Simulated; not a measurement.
# O8BaSrNi4, PBE: a self-consistent calculation at fixed positions

Program: an electronic-structure code (development build), plane waves with its own PAW datasets. The cell is a known structure type with other elements put in, at an estimated volume. It was generated, and needn't be a real material.

## Input

Lengths are in Å, energies in eV and positions fractional. Keys for the starting density, mixing and convergence are left out.

```yaml
crystal:
  lattice:
    - [5.456761, 0.0, 0.0]
    - [-2.72838, 4.725694, 0.0]
    - [0.0, 0.0, 8.133773]
  atoms:
    - { symbol: O, position: [0.3333, 0.6667, 0.0] }
    - { symbol: O, position: [0.6667, 0.3333, 0.0] }
    - { symbol: Ba, position: [0.0, 0.0, 0.0] }
    - { symbol: O, position: [0.346, 0.0, 0.297] }
    - { symbol: O, position: [0.0, 0.346, 0.297] }
    - { symbol: O, position: [0.654, 0.654, 0.297] }
    - { symbol: O, position: [0.0, 0.654, 0.703] }
    - { symbol: O, position: [0.654, 0.0, 0.703] }
    - { symbol: O, position: [0.346, 0.346, 0.703] }
    - { symbol: Sr, position: [0.0, 0.0, 0.5] }
    - { symbol: Ni, position: [0.3333, 0.6667, 0.224] }
    - { symbol: Ni, position: [0.3333, 0.6667, 0.776] }
    - { symbol: Ni, position: [0.6667, 0.3333, 0.776] }
    - { symbol: Ni, position: [0.6667, 0.3333, 0.224] }
kpoints:
  mp_grid: { grid: [4, 4, 3], shift: [0.0, 0.0, 0.0] }
magnetization:
  spin_polarized: false
scf:
  occupations: { method: methfessel_paxton, width: 0.0161 }
  lower_state_search: "off"
hamiltonian:
  pseudopotentials: { kind: paw }
  xc: pbe
basis:
  ecutwfc: 420
```

## Result

- Free energy: -37389.6049 eV per cell, -2670.6861 eV per atom (its zero depends on the PAW datasets)
- Energy extrapolated to zero smearing: -37389.6050 eV per cell
- Valence electrons: 140
- k-points at the start of the run: 17
- Spin: not polarised

Electrons near each atom are the smooth valence density's integral over a sphere (radii in Å: O 0.95, Ba 1.40, Sr 1.40, Ni 1.38). The spheres may overlap, only waves up to 11 Å⁻¹ are summed, and the values aren't ionic charges.

| Atom | Electrons |
|---|---|
| O 1 | 5.61 |
| O 2 | 5.61 |
| Ba 3 | 7.33 |
| O 4 | 5.60 |
| O 5 | 5.60 |
| O 6 | 5.60 |
| O 7 | 5.60 |
| O 8 | 5.60 |
| O 9 | 5.60 |
| Sr 10 | 8.11 |
| Ni 11 | 18.38 |
| Ni 12 | 18.38 |
| Ni 13 | 18.38 |
| Ni 14 | 18.38 |

Long-wave Fourier components of the smooth valence density, as its integral over the cell times exp(-iG·r), in electrons:

| h k l | d, Å | Re | Im |
|---|---|---|---|
| 0 0 1 | 8.134 | 12.2 | 0.00 |
| 0 1 0 | 4.726 | -25.2 | 0.00 |
| 1 0 0 | 4.726 | -25.2 | 0.00 |
| 1 -1 0 | 4.726 | -25.2 | 0.00 |
| 0 1 1 | 4.086 | -10.7 | 0.00 |
| 0 1 -1 | 4.086 | -10.7 | 0.00 |
| 1 0 1 | 4.086 | -10.7 | 0.00 |
| 1 0 -1 | 4.086 | -10.7 | 0.00 |
| 1 -1 1 | 4.086 | -10.7 | 0.00 |
| 1 -1 -1 | 4.086 | -10.7 | 0.00 |
| 0 0 2 | 4.067 | -60.9 | 0.00 |
| 0 1 2 | 3.083 | 30.5 | 0.00 |
| 0 1 -2 | 3.083 | 30.5 | 0.00 |
| 1 0 2 | 3.083 | 30.5 | 0.00 |

This state isn't known to be the ground state.
